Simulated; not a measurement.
# Si2Zn2P4, PBE: a self-consistent calculation at fixed positions

Program: an electronic-structure code (development build), plane waves with its own PAW datasets. The cell is a slab in vacuum. It was generated, and needn't be a real material.

## Input

Lengths are in Å, energies in eV and positions fractional. Keys for the starting density, mixing and convergence are left out.

```yaml
crystal:
  lattice:
    - [5.36, 0.0, 0.0]
    - [-2.67135, -5.837636, 0.0]
    - [0.0, 0.0, 12.194211]
  atoms:
    - { symbol: Si, position: [0.547869, 0.108073, 0.135848] }
    - { symbol: Si, position: [0.911398, 0.705947, 0.2417] }
    - { symbol: Zn, position: [0.249823, 0.284467, 0.317318] }
    - { symbol: Zn, position: [0.252392, 0.494838, 0.01701] }
    - { symbol: P, position: [0.633997, 0.589869, 0.398119] }
    - { symbol: P, position: [0.238231, 0.996961, 0.275796] }
    - { symbol: P, position: [0.942502, 0.379794, 0.182018] }
    - { symbol: P, position: [0.655215, 0.843517, 0.094058] }
kpoints:
  mp_grid: { grid: [4, 3, 1], shift: [0.0, 0.0, 0.0] }
magnetization:
  spin_polarized: false
scf:
  occupations: { method: fermi_dirac, width: 0.0202 }
  lower_state_search: "off"
hamiltonian:
  pseudopotentials: { kind: paw }
  xc: pbe
basis:
  ecutwfc: 420
```

## Result

- Free energy: -10927.0149 eV per cell, -1365.8769 eV per atom (its zero depends on the PAW datasets)
- Energy extrapolated to zero smearing: -10927.0088 eV per cell
- Valence electrons: 52
- k-points at the start of the run: 7
- Spin: not polarised

Electrons near each atom are the smooth valence density's integral over a sphere (radii in Å: Si 1.40, Zn 1.40, P 1.39). The spheres may overlap, only waves up to 11 Å⁻¹ are summed, and the values aren't ionic charges.

| Atom | Electrons |
|---|---|
| Si 1 | 3.71 |
| Si 2 | 3.70 |
| Zn 3 | 11.71 |
| Zn 4 | 10.90 |
| P 5 | 4.23 |
| P 6 | 5.31 |
| P 7 | 4.63 |
| P 8 | 4.53 |

Long-wave Fourier components of the smooth valence density, as its integral over the cell times exp(-iG·r), in electrons:

| h k l | d, Å | Re | Im |
|---|---|---|---|
| 0 0 1 | 12.194 | 10.7 | -32.7 |
| 0 0 2 | 6.097 | -3.51 | 0.95 |
| 0 1 0 | 5.838 | -11.4 | -6.98 |
| 0 1 1 | 5.265 | -12.9 | 4.67 |
| 0 1 -1 | 5.265 | 1.84 | 0.90 |
| 1 0 0 | 4.874 | -1.28 | -15.1 |
| 1 -1 0 | 4.869 | 10.5 | 9.32 |
| 1 0 1 | 4.526 | -7.74 | -4.87 |
| 1 0 -1 | 4.526 | 7.82 | -3.12 |
| 1 -1 1 | 4.521 | -8.05 | 4.65 |
| 1 -1 -1 | 4.521 | -6.93 | 20.6 |
| 0 1 2 | 4.217 | -4.07 | 4.71 |
| 0 1 -2 | 4.217 | -14.4 | 9.32 |
| 0 0 3 | 4.065 | 15.5 | -1.49 |

This state isn't known to be the ground state.
